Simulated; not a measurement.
# SrBaI2F2, a composed functional: a self-consistent calculation at fixed positions

Program: an electronic-structure code (development build), plane waves with its own PAW datasets. The cell is a crystal's, with a point defect. It was generated, and needn't be a real material.

## Input

Lengths are in Å, energies in eV and positions fractional. Keys for the starting density, mixing and convergence are left out.

```yaml
crystal:
  lattice:
    - [4.584889, 0.02928, 0.09421]
    - [0.02928, 4.553375, 0.006408]
    - [0.161173, 0.010963, 8.032917]
  atoms:
    - { symbol: Sr, position: [0.230293, 0.260887, 0.168306] }
    - { symbol: Ba, position: [0.748767, 0.761272, 0.844675] }
    - { symbol: I, position: [0.23974, 0.236514, 0.653452] }
    - { symbol: I, position: [0.75729, 0.737747, 0.355335] }
    - { symbol: F, position: [0.753885, 0.251857, 0.999739] }
    - { symbol: F, position: [0.258077, 0.729906, 0.004614] }
kpoints:
  mp_grid: { grid: [4, 4, 3], shift: [0.0, 0.5, 0.0] }
magnetization:
  spin_polarized: false
scf:
  occupations: { method: methfessel_paxton, width: 0.0379 }
  lower_state_search: "off"
hamiltonian:
  pseudopotentials: { kind: paw }
  xc: { exchange: { rpbe: 0.67, slater: 0.33 }, correlation: lyp }
basis:
  ecutwfc: 420
```

## Result

- Free energy: -25877.7575 eV per cell, -4312.9596 eV per atom (its zero depends on the PAW datasets)
- Energy extrapolated to zero smearing: -25877.7575 eV per cell
- Valence electrons: 68
- k-points at the start of the run: 24
- Spin: not polarised

Electrons near each atom are the smooth valence density's integral over a sphere (radii in Å: Sr 1.40, Ba 1.40, I 1.40, F 0.96). The spheres may overlap, only waves up to 11 Å⁻¹ are summed, and the values aren't ionic charges.

| Atom | Electrons |
|---|---|
| Sr 1 | 7.94 |
| Ba 2 | 7.36 |
| I 3 | 15.17 |
| I 4 | 15.15 |
| F 5 | 6.70 |
| F 6 | 6.70 |

Long-wave Fourier components of the smooth valence density, as its integral over the cell times exp(-iG·r), in electrons:

| h k l | d, Å | Re | Im |
|---|---|---|---|
| 0 0 1 | 8.028 | 3.89 | -0.26 |
| 1 0 0 | 4.582 | 2.11 | -0.65 |
| 0 1 0 | 4.553 | -0.83 | -0.77 |
| 1 0 1 | 4.051 | 9.81 | -1.05 |
| 0 0 2 | 4.014 | -0.19 | -0.30 |
| 0 1 1 | 3.965 | 9.83 | 1.66 |
| 0 1 -1 | 3.956 | -11.6 | -2.98 |
| 1 0 -1 | 3.912 | -11.0 | -0.13 |
| 1 1 0 | 3.250 | -19.0 | -1.75 |
| 1 -1 0 | 3.209 | 18.7 | 0.81 |
| 1 0 2 | 3.082 | -28.3 | 1.52 |
| 1 1 1 | 3.045 | 19.5 | 2.03 |
| 0 1 2 | 3.014 | -27.0 | 1.09 |
| 1 -1 1 | 3.008 | -19.0 | 1.98 |

This state isn't known to be the ground state.
